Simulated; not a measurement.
# In2Li2O4S, PBE: a self-consistent calculation at fixed positions

Program: an electronic-structure code (development build), plane waves with its own PAW datasets. The cell is a crystal's, with a point defect. It was generated, and needn't be a real material.

## Input

Lengths are in Å, energies in eV and positions fractional. Keys for the starting density, mixing and convergence are left out.

```yaml
crystal:
  lattice:
    - [0.009954, 4.485786, 0.024945]
    - [4.482838, 0.009954, -0.025215]
    - [2.273316, 2.221238, -4.75455]
  atoms:
    - { symbol: In, position: [0.995323, 0.030523, 0.009229] }
    - { symbol: In, position: [0.756721, 0.207144, 0.517012] }
    - { symbol: Li, position: [0.491371, 0.496593, 0.991968] }
    - { symbol: Li, position: [0.227156, 0.756267, 0.536081] }
    - { symbol: O, position: [0.229654, 0.227918, 0.498893] }
    - { symbol: O, position: [0.002987, 0.482752, 0.011074] }
    - { symbol: O, position: [0.485376, 0.967608, 0.026746] }
    - { symbol: O, position: [0.748493, 0.75708, 0.515595] }
    - { symbol: S, position: [0.460116, 0.496556, 0.369779] }
kpoints:
  mp_grid: { grid: [5, 5, 4], shift: [0.0, 0.0, 0.0] }
magnetization:
  spin_polarized: false
scf:
  occupations: { method: fermi_dirac }
  lower_state_search: "off"
hamiltonian:
  pseudopotentials: { kind: paw }
  xc: pbe
total_charge: -1
basis:
  ecutwfc: 420
```

## Result

- Free energy: -14756.6481 eV per cell, -1639.6276 eV per atom (its zero depends on the PAW datasets)
- Energy extrapolated to zero smearing: -14756.6273 eV per cell
- Valence electrons: 63
- k-points at the start of the run: 51
- Spin: not polarised

Electrons near each atom are the smooth valence density's integral over a sphere (radii in Å: In 1.40, Li 1.40, O 0.95, S 1.32). The spheres may overlap, only waves up to 11 Å⁻¹ are summed, and the values aren't ionic charges.

| Atom | Electrons |
|---|---|
| In 1 | 11.77 |
| In 2 | 12.30 |
| Li 3 | 3.39 |
| Li 4 | 3.96 |
| O 5 | 6.34 |
| O 6 | 5.70 |
| O 7 | 5.65 |
| O 8 | 5.71 |
| S 9 | 8.20 |

Long-wave Fourier components of the smooth valence density, as its integral over the cell times exp(-iG·r), in electrons:

| h k l | d, Å | Re | Im |
|---|---|---|---|
| 0 0 1 | 4.754 | -2.77 | -2.77 |
| 1 0 0 | 4.074 | 4.66 | 5.95 |
| 0 1 1 | 4.072 | 5.89 | 7.33 |
| 1 0 1 | 4.039 | 6.72 | -4.34 |
| 0 1 0 | 4.037 | 6.39 | -7.92 |
| 1 1 1 | 3.178 | -2.02 | -4.88 |
| 1 -1 0 | 3.163 | 3.05 | 5.74 |
| 1 -1 -1 | 2.653 | -1.66 | 1.77 |
| 1 1 2 | 2.642 | -0.28 | 0.17 |
| 1 1 0 | 2.642 | 2.95 | -1.32 |
| 1 -1 1 | 2.615 | -1.03 | -1.19 |
| 1 0 -1 | 2.602 | 6.46 | -6.41 |
| 0 1 2 | 2.602 | 7.41 | -9.56 |
| 1 0 2 | 2.575 | 7.92 | 2.29 |

This state isn't known to be the ground state.
